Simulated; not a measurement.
# Ge2Al2Lu, r2SCAN: a self-consistent calculation at fixed positions

Program: an electronic-structure code (development build), plane waves with its own PAW datasets. The cell is a crystal's, with a point defect. It was generated, and needn't be a real material.

## Input

Lengths are in Å, energies in eV and positions fractional. Keys for the starting density, mixing and convergence are left out.

```yaml
crystal:
  lattice:
    - [4.139156, 0.0423, 0.018053]
    - [-2.032945, 3.545018, -0.040538]
    - [0.028707, -0.057859, 6.653385]
  atoms:
    - { symbol: Ge, position: [0.333864, 0.65792, 0.655396] }
    - { symbol: Al, position: [0.677419, 0.350799, 0.35958] }
    - { symbol: Lu, position: [0.989922, 0.990572, 0.005072] }
    - { symbol: Ge, position: [0.357283, 0.695497, 0.248886] }
    - { symbol: Al, position: [0.67017, 0.34585, 0.742403] }
kpoints:
  mp_grid: { grid: [5, 5, 3], shift: [0.5, 0.0, 0.5] }
magnetization:
  spin_polarized: false
scf:
  occupations: { method: gaussian, width: 0.0167 }
  lower_state_search: "off"
hamiltonian:
  pseudopotentials: { kind: paw }
  xc: r2scan
basis:
  ecutwfc: 500
```

## Result

- Free energy: -24430.9878 eV per cell, -4886.1976 eV per atom (its zero depends on the PAW datasets)
- Energy extrapolated to zero smearing: -24430.9876 eV per cell
- Valence electrons: 59
- k-points at the start of the run: 38
- Spin: not polarised

Electrons near each atom are the smooth valence density's integral over a sphere (radii in Å: Ge 1.40, Al 1.40, Lu 1.40). The spheres may overlap, only waves up to 11 Å⁻¹ are summed, and the values aren't ionic charges.

| Atom | Electrons |
|---|---|
| Ge 1 | 13.12 |
| Al 2 | 2.21 |
| Lu 3 | 22.88 |
| Ge 4 | 13.30 |
| Al 5 | 2.46 |

Long-wave Fourier components of the smooth valence density, as its integral over the cell times exp(-iG·r), in electrons:

| h k l | d, Å | Re | Im |
|---|---|---|---|
| 0 0 1 | 6.652 | 14.2 | -2.41 |
| 1 0 0 | 3.612 | 5.88 | -14.7 |
| 0 1 0 | 3.565 | 8.28 | 18.5 |
| 1 -1 0 | 3.548 | 7.56 | 16.9 |
| 0 0 2 | 3.326 | 3.10 | -10.2 |
| 1 0 -1 | 3.176 | 21.4 | 4.10 |
| 1 0 1 | 3.172 | 19.8 | 6.93 |
| 0 1 -1 | 3.166 | 18.1 | -1.35 |
| 1 -1 1 | 3.152 | 21.6 | -3.55 |
| 0 1 1 | 3.119 | 23.4 | -5.01 |
| 1 -1 -1 | 3.109 | 18.8 | -5.35 |
| 0 1 -2 | 2.454 | 12.8 | -13.1 |
| 1 0 -2 | 2.448 | 28.8 | 7.21 |
| 1 -1 2 | 2.447 | 28.1 | -7.35 |

This state isn't known to be the ground state.
